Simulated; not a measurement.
# TiCl2, r2SCANh: a self-consistent calculation at fixed positions

Program: an electronic-structure code (development build), plane waves with its own PAW datasets. The cell is a known structure type with other elements put in, at an estimated volume. It was generated, and needn't be a real material.

## Input

Lengths are in Å, energies in eV and positions fractional. Keys for the starting density, mixing and convergence are left out.

```yaml
crystal:
  lattice:
    - [1.842898, 3.191992, 0.0]
    - [-1.842898, 3.191992, 0.0]
    - [0.0, 0.0, 5.896246]
  atoms:
    - { symbol: Ti, position: [0.0, 0.0, 0.0], spin: 1.0 }
    - { symbol: Cl, position: [0.33333, 0.33334, 0.2393] }
    - { symbol: Cl, position: [0.66667, 0.66666, 0.7607] }
kpoints:
  mp_grid: { grid: [3, 3, 2], shift: [0, 0, 0] }
magnetization:
  spin_polarized: true
scf:
  occupations: { method: cold, width: 0.0777 }
hamiltonian:
  pseudopotentials: { kind: paw }
  xc: r2scanh
basis:
  ecutwfc: 500
```

## Result

The hybrid ran on the mesh above. Its free energy and density were then corrected to a 6×6×3 mesh, by adding the change that an r2SCAN run showed between the two meshes.

- Free energy: -4676.3808 eV per cell, -1558.7936 eV per atom (its zero depends on the PAW datasets)
- Valence electrons: 26
- k-points at the start of the run: 6
- Spin: collinear
- Total spin moment of the cell: about 2.0 μB

Electrons near each atom are the smooth valence density's integral over a sphere (radii in Å: Ti 1.40, Cl 1.28). The spheres may overlap, only waves up to 11 Å⁻¹ are summed, and the values aren't ionic charges. The spin moments are the program's own, from other spheres that don't overlap.

| Atom | Electrons | Spin moment, μB |
|---|---|---|
| Ti 1 | 10.74 | 1.57 |
| Cl 2 | 6.29 | 0.01 |
| Cl 3 | 6.29 | 0.01 |

Long-wave Fourier components of the smooth valence density, as its integral over the cell times exp(-iG·r), in electrons:

| h k l | d, Å | Re | Im |
|---|---|---|---|
| 0 0 1 | 5.896 | 11.0 | 0.00 |
| 1 1 0 | 3.192 | 3.79 | 0.00 |
| 0 1 0 | 3.192 | 3.79 | 0.00 |
| 1 0 0 | 3.192 | 3.79 | 0.00 |
| 0 0 2 | 2.948 | 0.56 | 0.00 |
| 0 1 1 | 2.807 | 1.24 | 0.00 |
| 0 1 -1 | 2.807 | 12.2 | 0.00 |
| 1 0 1 | 2.807 | 1.24 | 0.00 |
| 1 0 -1 | 2.807 | 12.2 | 0.00 |
| 1 1 1 | 2.807 | 12.2 | 0.00 |
| 1 1 -1 | 2.807 | 1.24 | 0.00 |
| 1 1 2 | 2.166 | 7.77 | 0.00 |
| 1 1 -2 | 2.166 | 6.78 | 0.00 |
| 0 1 2 | 2.166 | 6.78 | 0.00 |

This state isn't known to be the ground state.
